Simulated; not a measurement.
# Mo2As4, PBE: a self-consistent calculation at fixed positions

Program: an electronic-structure code (development build), plane waves with its own PAW datasets. The cell is strained, with displaced atoms. It was generated, and needn't be a real material.

## Input

Lengths are in Å, energies in eV and positions fractional. Keys for the starting density, mixing and convergence are left out.

```yaml
crystal:
  lattice:
    - [0.017121, 3.330557, 0.043218]
    - [4.502102, -1.641758, 0.067323]
    - [-0.870196, 1.573281, -6.646971]
  atoms:
    - { symbol: Mo, position: [0.75486, 0.3865, 0.729672] }
    - { symbol: Mo, position: [0.197378, 0.61084, 0.345077] }
    - { symbol: As, position: [0.155101, 0.28179, 0.959369] }
    - { symbol: As, position: [0.862068, 0.742502, 0.048308] }
    - { symbol: As, position: [0.642742, 0.850065, 0.607531] }
    - { symbol: As, position: [0.330384, 0.135724, 0.394765] }
kpoints:
  mp_grid: { grid: [6, 4, 3], shift: [0.5, 0.0, 0.0] }
magnetization:
  spin_polarized: false
scf:
  occupations: { method: fermi_dirac }
hamiltonian:
  pseudopotentials: { kind: paw }
  xc: pbe
basis:
  ecutwfc: 420
```

## Result

- Free energy: -29335.7752 eV per cell, -4889.2959 eV per atom (its zero depends on the PAW datasets)
- Energy extrapolated to zero smearing: -29335.7403 eV per cell
- Valence electrons: 88
- k-points at the start of the run: 36
- Spin: not polarised

Electrons near each atom are the smooth valence density's integral over a sphere (radii in Å: Mo 1.40, As 1.40). The spheres may overlap, only waves up to 11 Å⁻¹ are summed, and the values aren't ionic charges.

| Atom | Electrons |
|---|---|
| Mo 1 | 13.08 |
| Mo 2 | 12.91 |
| As 3 | 14.53 |
| As 4 | 14.23 |
| As 5 | 14.46 |
| As 6 | 14.35 |

Long-wave Fourier components of the smooth valence density, as its integral over the cell times exp(-iG·r), in electrons:

| h k l | d, Å | Re | Im |
|---|---|---|---|
| 0 0 1 | 6.648 | -3.65 | 1.57 |
| 0 1 0 | 4.460 | -3.76 | 0.76 |
| 0 1 -1 | 3.991 | -15.8 | -1.15 |
| 0 1 1 | 3.471 | -2.75 | -4.71 |
| 0 0 2 | 3.324 | 11.6 | 4.90 |
| 1 0 0 | 3.097 | 3.75 | -1.20 |
| 1 -1 1 | 3.050 | 6.88 | -1.87 |
| 1 -1 0 | 3.012 | 8.57 | -1.15 |
| 1 0 1 | 2.992 | -0.73 | -0.07 |
| 0 1 -2 | 2.880 | -11.2 | 6.51 |
| 1 0 -1 | 2.652 | 34.8 | 5.81 |
| 1 -1 2 | 2.582 | 24.2 | -0.32 |
| 1 -1 -1 | 2.514 | 18.0 | -0.48 |
| 0 1 2 | 2.492 | 24.7 | -1.22 |

This state isn't known to be the ground state.
